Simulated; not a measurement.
# BeN, PBE: a self-consistent calculation at fixed positions

Program: an electronic-structure code (development build), plane waves with its own PAW datasets. The cell is a known structure type with other elements put in, at an estimated volume. It was generated, and needn't be a real material.

## Input

Lengths are in Å, energies in eV and positions fractional. Keys for the starting density, mixing and convergence are left out.

```yaml
crystal:
  lattice:
    - [0.0, 1.885894, 1.885894]
    - [1.885894, 0.0, 1.885894]
    - [1.885894, 1.885894, 0.0]
  atoms:
    - { symbol: Be, position: [0.5, 0.5, 0.5] }
    - { symbol: "N", position: [0.0, 0.0, 0.0] }
kpoints:
  mp_grid: { grid: [8, 8, 8], shift: [0.0, 0.0, 0.0] }
magnetization:
  spin_polarized: false
scf:
  occupations: { method: fermi_dirac }
  lower_state_search: "off"
hamiltonian:
  pseudopotentials: { kind: paw }
  xc: pbe
basis:
  ecutwfc: 420
```

## Result

- Free energy: -476.6090 eV per cell, -238.3045 eV per atom (its zero depends on the PAW datasets)
- Energy extrapolated to zero smearing: -476.5904 eV per cell
- Valence electrons: 7
- k-points at the start of the run: 29
- Spin: not polarised

Electrons near each atom are the smooth valence density's integral over a sphere (radii in Å: Be 1.31, N 1.02). The spheres may overlap, only waves up to 11 Å⁻¹ are summed, and the values aren't ionic charges.

| Atom | Electrons |
|---|---|
| Be 1 | 3.09 |
| N 2 | 4.86 |

Long-wave Fourier components of the smooth valence density, as its integral over the cell times exp(-iG·r), in electrons:

| h k l | d, Å | Re | Im |
|---|---|---|---|
| 0 0 1 | 2.178 | 2.22 | 0.00 |
| 0 1 0 | 2.178 | 2.22 | 0.00 |
| 1 0 0 | 2.178 | 2.22 | 0.00 |
| 1 1 1 | 2.178 | 2.22 | 0.00 |
| 0 1 1 | 1.886 | 1.85 | 0.00 |
| 1 0 1 | 1.886 | 1.85 | 0.00 |
| 1 1 0 | 1.886 | 1.85 | 0.00 |
| 0 1 -1 | 1.333 | 0.63 | 0.00 |
| 1 0 -1 | 1.333 | 0.63 | 0.00 |
| 1 1 2 | 1.333 | 0.63 | 0.00 |
| 1 2 1 | 1.333 | 0.63 | 0.00 |
| 1 -1 0 | 1.333 | 0.63 | 0.00 |
| 2 1 1 | 1.333 | 0.63 | 0.00 |
| 0 1 2 | 1.137 | 0.39 | 0.00 |

This state isn't known to be the ground state.
